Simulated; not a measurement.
# Y2Hg4, PBE: a self-consistent calculation at fixed positions

Program: an electronic-structure code (development build), plane waves with its own PAW datasets. The cell is disordered. It was generated, and needn't be a real material.

## Input

Lengths are in Å, energies in eV and positions fractional. Keys for the starting density, mixing and convergence are left out.

```yaml
crystal:
  lattice:
    - [5.834505, 0.127134, -0.804043]
    - [0.848338, 5.301254, 0.130908]
    - [-0.027363, -0.470143, 4.708098]
  atoms:
    - { symbol: "Y", position: [0.536475, 0.219934, 0.37363] }
    - { symbol: "Y", position: [0.980933, 0.429095, 0.2121] }
    - { symbol: Hg, position: [0.948861, 0.923679, 0.136899] }
    - { symbol: Hg, position: [0.325422, 0.508942, 0.850645] }
    - { symbol: Hg, position: [0.533703, 0.894019, 0.841664] }
    - { symbol: Hg, position: [0.076671, 0.067678, 0.679947] }
kpoints:
  mp_grid: { grid: [3, 4, 4], shift: [0.5, 0.0, 0.0] }
magnetization:
  spin_polarized: false
scf:
  occupations: { method: fermi_dirac }
  lower_state_search: "off"
hamiltonian:
  pseudopotentials: { kind: paw }
  xc: pbe
basis:
  ecutwfc: 420
```

## Result

- Free energy: -62949.4032 eV per cell, -10491.5672 eV per atom (its zero depends on the PAW datasets)
- Energy extrapolated to zero smearing: -62949.3355 eV per cell
- Valence electrons: 102
- k-points at the start of the run: 26
- Spin: not polarised

Electrons near each atom are the smooth valence density's integral over a sphere (radii in Å: Y 1.40, Hg 1.40). The spheres may overlap, only waves up to 11 Å⁻¹ are summed, and the values aren't ionic charges.

| Atom | Electrons |
|---|---|
| Y 1 | 8.95 |
| Y 2 | 9.06 |
| Hg 3 | 18.98 |
| Hg 4 | 18.78 |
| Hg 5 | 18.82 |
| Hg 6 | 18.84 |

Long-wave Fourier components of the smooth valence density, as its integral over the cell times exp(-iG·r), in electrons:

| h k l | d, Å | Re | Im |
|---|---|---|---|
| 1 0 0 | 5.749 | 7.14 | -11.4 |
| 0 1 0 | 5.281 | 21.0 | 0.55 |
| 0 0 1 | 4.676 | 18.6 | 16.1 |
| 1 1 0 | 4.257 | 8.57 | 8.92 |
| 1 0 -1 | 3.890 | -21.9 | 17.4 |
| 1 -1 0 | 3.603 | 16.5 | 17.4 |
| 0 1 -1 | 3.593 | 2.89 | 11.0 |
| 0 1 1 | 3.416 | -6.17 | 19.7 |
| 1 0 1 | 3.412 | 15.9 | -17.7 |
| 1 1 -1 | 3.393 | -15.2 | 9.53 |
| 1 1 1 | 2.950 | 11.3 | 9.14 |
| 1 -1 -1 | 2.924 | 21.0 | 8.81 |
| 2 0 0 | 2.875 | 29.7 | 1.20 |
| 1 -1 1 | 2.789 | -16.9 | 18.8 |

This state isn't known to be the ground state.
